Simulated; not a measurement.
# Rb2Br6Pt, r2SCAN: a self-consistent calculation at fixed positions

Program: an electronic-structure code (development build), plane waves with its own PAW datasets. The cell is a known structure type with other elements put in, then strained and with its atoms displaced. It was generated, and needn't be a real material.

## Input

Lengths are in Å, energies in eV and positions fractional. Keys for the starting density, mixing and convergence are left out.

```yaml
crystal:
  lattice:
    - [0.123106, 5.203223, 5.09436]
    - [5.214475, 0.0617, 5.155766]
    - [5.182272, 5.232426, 0.093904]
  atoms:
    - { symbol: Rb, position: [0.257956, 0.242653, 0.249562] }
    - { symbol: Rb, position: [0.767439, 0.75877, 0.733394] }
    - { symbol: Br, position: [0.249338, 0.246093, 0.749869] }
    - { symbol: Br, position: [0.776505, 0.720812, 0.27201] }
    - { symbol: Br, position: [0.759132, 0.246594, 0.243931] }
    - { symbol: Br, position: [0.250068, 0.772531, 0.768194] }
    - { symbol: Br, position: [0.23972, 0.757785, 0.23693] }
    - { symbol: Br, position: [0.765676, 0.229261, 0.757864] }
    - { symbol: Pt, position: [5.4e-05, 0.006246, 0.988402] }
kpoints:
  mp_grid: { grid: [3, 3, 3], shift: [0.0, 0.5, 0.0] }
magnetization:
  spin_polarized: false
scf:
  occupations: { method: fermi_dirac }
  lower_state_search: "off"
hamiltonian:
  pseudopotentials: { kind: paw }
  xc: r2scan
basis:
  ecutwfc: 500
```

## Result

- Free energy: -35860.2330 eV per cell, -3984.4703 eV per atom (its zero depends on the PAW datasets)
- Energy extrapolated to zero smearing: -35860.2324 eV per cell
- Valence electrons: 78
- k-points at the start of the run: 14
- Spin: not polarised

Electrons near each atom are the smooth valence density's integral over a sphere (radii in Å: Rb 1.40, Br 1.40, Pt 1.40). The spheres may overlap, only waves up to 11 Å⁻¹ are summed, and the values aren't ionic charges.

| Atom | Electrons |
|---|---|
| Rb 1 | 7.45 |
| Rb 2 | 7.45 |
| Br 3 | 6.10 |
| Br 4 | 6.06 |
| Br 5 | 6.10 |
| Br 6 | 6.23 |
| Br 7 | 6.10 |
| Br 8 | 6.16 |
| Pt 9 | 17.05 |

Long-wave Fourier components of the smooth valence density, as its integral over the cell times exp(-iG·r), in electrons:

| h k l | d, Å | Re | Im |
|---|---|---|---|
| 1 1 1 | 6.035 | 18.1 | 0.29 |
| 0 1 0 | 5.940 | 17.3 | -0.70 |
| 0 0 1 | 5.888 | 15.5 | 1.04 |
| 1 0 0 | 5.844 | 18.0 | -0.12 |
| 1 0 1 | 5.186 | 11.8 | -0.79 |
| 0 1 1 | 5.134 | 12.1 | 1.82 |
| 1 1 0 | 5.076 | 11.9 | -0.40 |
| 1 1 2 | 3.681 | 15.1 | 1.54 |
| 1 2 1 | 3.666 | 15.2 | 1.14 |
| 2 1 1 | 3.639 | 14.9 | -1.09 |
| 1 -1 0 | 3.617 | 14.7 | -1.44 |
| 0 1 -1 | 3.617 | 14.9 | -3.67 |
| 1 0 -1 | 3.556 | 14.5 | -2.46 |
| 2 1 2 | 3.148 | 12.4 | 0.61 |

This state isn't known to be the ground state.
